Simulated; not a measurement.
# Ni2S2, PBE: a self-consistent calculation at fixed positions

Program: an electronic-structure code (development build), plane waves with its own PAW datasets. The cell is a known structure type with other elements put in, at an estimated volume. It was generated, and needn't be a real material.

## Input

Lengths are in Å, energies in eV and positions fractional. Keys for the starting density, mixing and convergence are left out.

```yaml
crystal:
  lattice:
    - [0.0, 5.125438, 5.125438]
    - [2.562719, 0.0, 2.562719]
    - [2.562719, 2.562719, 0.0]
  atoms:
    - { symbol: Ni, position: [0.0, 0.0, 0.0], spin: 1.79, spin_axis: [0.0, 0.0, 1.0] }
    - { symbol: S, position: [0.125, 0.25, 0.25] }
    - { symbol: Ni, position: [0.5, 0.0, 0.0], spin: 1.79, spin_axis: [0.91773, 0.0, -0.3972] }
    - { symbol: S, position: [0.625, 0.25, 0.25] }
kpoints:
  mp_grid: { grid: [3, 6, 6], shift: [0.5, 0.0, 0.0] }
magnetization:
  noncollinear: true
  spin_orbit: false
scf:
  occupations: { method: fermi_dirac, width: 0.0337 }
hamiltonian:
  pseudopotentials: { kind: paw }
  xc: pbe
basis:
  ecutwfc: 420
```

## Result

The moments were held by a constraint that the input above leaves out: spin_locking {"lock_directions": true}.

- Free energy: -13484.9368 eV per cell, -3371.2342 eV per atom (its zero depends on the PAW datasets)
- Energy extrapolated to zero smearing: -13484.9285 eV per cell
- Valence electrons: 48
- k-points at the start of the run: 108 (the crystal's symmetry wasn't imposed)
- Spin: spinor wavefunctions, with every site's spin moment under 0.01 μB

Electrons near each atom are the smooth valence density's integral over a sphere (radii in Å: Ni 1.38, S 1.32). The spheres may overlap, only waves up to 11 Å⁻¹ are summed, and the values aren't ionic charges.

| Atom | Electrons |
|---|---|
| Ni 1 | 17.89 |
| S 2 | 5.54 |
| Ni 3 | 17.89 |
| S 4 | 5.54 |

Long-wave Fourier components of the smooth valence density, as the integral over the cell of the density times exp(-iG·r), in electrons:

| h k l | d, Å | Re | Im |
|---|---|---|---|
| 0 0 1 | 2.959 | 26.9 | -5.02 |
| 0 1 0 | 2.959 | 26.9 | -5.02 |
| 2 0 0 | 2.959 | 26.9 | -5.02 |
| 2 1 1 | 2.959 | 26.9 | 5.02 |
| 0 1 1 | 2.563 | 21.2 | 0.00 |
| 2 0 1 | 2.563 | 21.2 | 0.00 |
| 2 1 0 | 2.563 | 21.2 | 0.00 |
| 0 1 -1 | 1.812 | 20.1 | 0.00 |
| 2 0 -1 | 1.812 | 20.1 | 0.00 |
| 2 1 2 | 1.812 | 20.1 | 0.00 |
| 2 2 1 | 1.812 | 20.1 | 0.00 |
| 2 -1 0 | 1.812 | 20.1 | 0.00 |
| 4 1 1 | 1.812 | 20.1 | 0.00 |
| 0 1 2 | 1.545 | 16.2 | 0.02 |
